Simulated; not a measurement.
# Tl2Ga2S4, PBE: a self-consistent calculation at fixed positions

Program: an electronic-structure code (development build), plane waves with its own PAW datasets. The cell is a known structure type with other elements put in, then strained and with its atoms displaced. It was generated, and needn't be a real material.

## Input

Lengths are in Å, energies in eV and positions fractional. Keys for the starting density, mixing and convergence are left out.

```yaml
crystal:
  lattice:
    - [0.288067, 0.107744, 6.278228]
    - [4.191057, -3.890843, 3.252262]
    - [3.823445, 3.811298, -2.890753]
  atoms:
    - { symbol: Tl, position: [0.286327, 0.985078, 0.025021] }
    - { symbol: Tl, position: [0.751145, 0.000896, 0.011073] }
    - { symbol: Ga, position: [0.755884, 0.493685, 0.495088] }
    - { symbol: Ga, position: [0.228495, 0.506849, 0.487205] }
    - { symbol: S, position: [0.67371, 0.476961, 0.812322] }
    - { symbol: S, position: [0.137977, 0.191315, 0.497534] }
    - { symbol: S, position: [0.334619, 0.519453, 0.179066] }
    - { symbol: S, position: [0.861883, 0.806715, 0.52018] }
kpoints:
  mp_grid: { grid: [4, 3, 3], shift: [0.0, 0.5, 0.5] }
magnetization:
  spin_polarized: false
scf:
  occupations: { method: fermi_dirac }
  lower_state_search: "off"
hamiltonian:
  pseudopotentials: { kind: paw }
  xc: pbe
basis:
  ecutwfc: 420
```

## Result

- Free energy: -34066.8788 eV per cell, -4258.3598 eV per atom (its zero depends on the PAW datasets)
- Energy extrapolated to zero smearing: -34066.8784 eV per cell
- Valence electrons: 76
- k-points at the start of the run: 19
- Spin: not polarised

Electrons near each atom are the smooth valence density's integral over a sphere (radii in Å: Tl 1.40, Ga 1.40, S 1.32). The spheres may overlap, only waves up to 11 Å⁻¹ are summed, and the values aren't ionic charges.

| Atom | Electrons |
|---|---|
| Tl 1 | 11.17 |
| Tl 2 | 11.17 |
| Ga 3 | 12.27 |
| Ga 4 | 12.18 |
| S 5 | 5.28 |
| S 6 | 5.35 |
| S 7 | 5.29 |
| S 8 | 5.35 |

Long-wave Fourier components of the smooth valence density, as the integral over the cell of the density times exp(-iG·r), in electrons:

| h k l | d, Å | Re | Im |
|---|---|---|---|
| 0 1 0 | 5.646 | -7.88 | 0.87 |
| 0 0 1 | 5.521 | -7.46 | -2.95 |
| 1 1 0 | 5.159 | -1.18 | -0.09 |
| 1 0 0 | 4.969 | 1.18 | 0.49 |
| 1 1 -1 | 4.798 | 0.51 | 0.46 |
| 1 0 -1 | 4.720 | -2.52 | -0.55 |
| 0 1 1 | 3.994 | 32.7 | -0.08 |
| 0 1 -1 | 3.902 | 31.3 | 1.51 |
| 1 1 1 | 3.206 | 7.98 | 0.37 |
| 1 2 0 | 3.205 | -10.1 | -0.05 |
| 1 0 1 | 3.135 | -13.9 | 0.50 |
| 2 1 -1 | 3.128 | -21.0 | 0.32 |
| 1 2 -1 | 3.090 | 8.34 | 0.32 |
| 1 -1 0 | 3.069 | 2.60 | 0.15 |

This state isn't known to be the ground state.
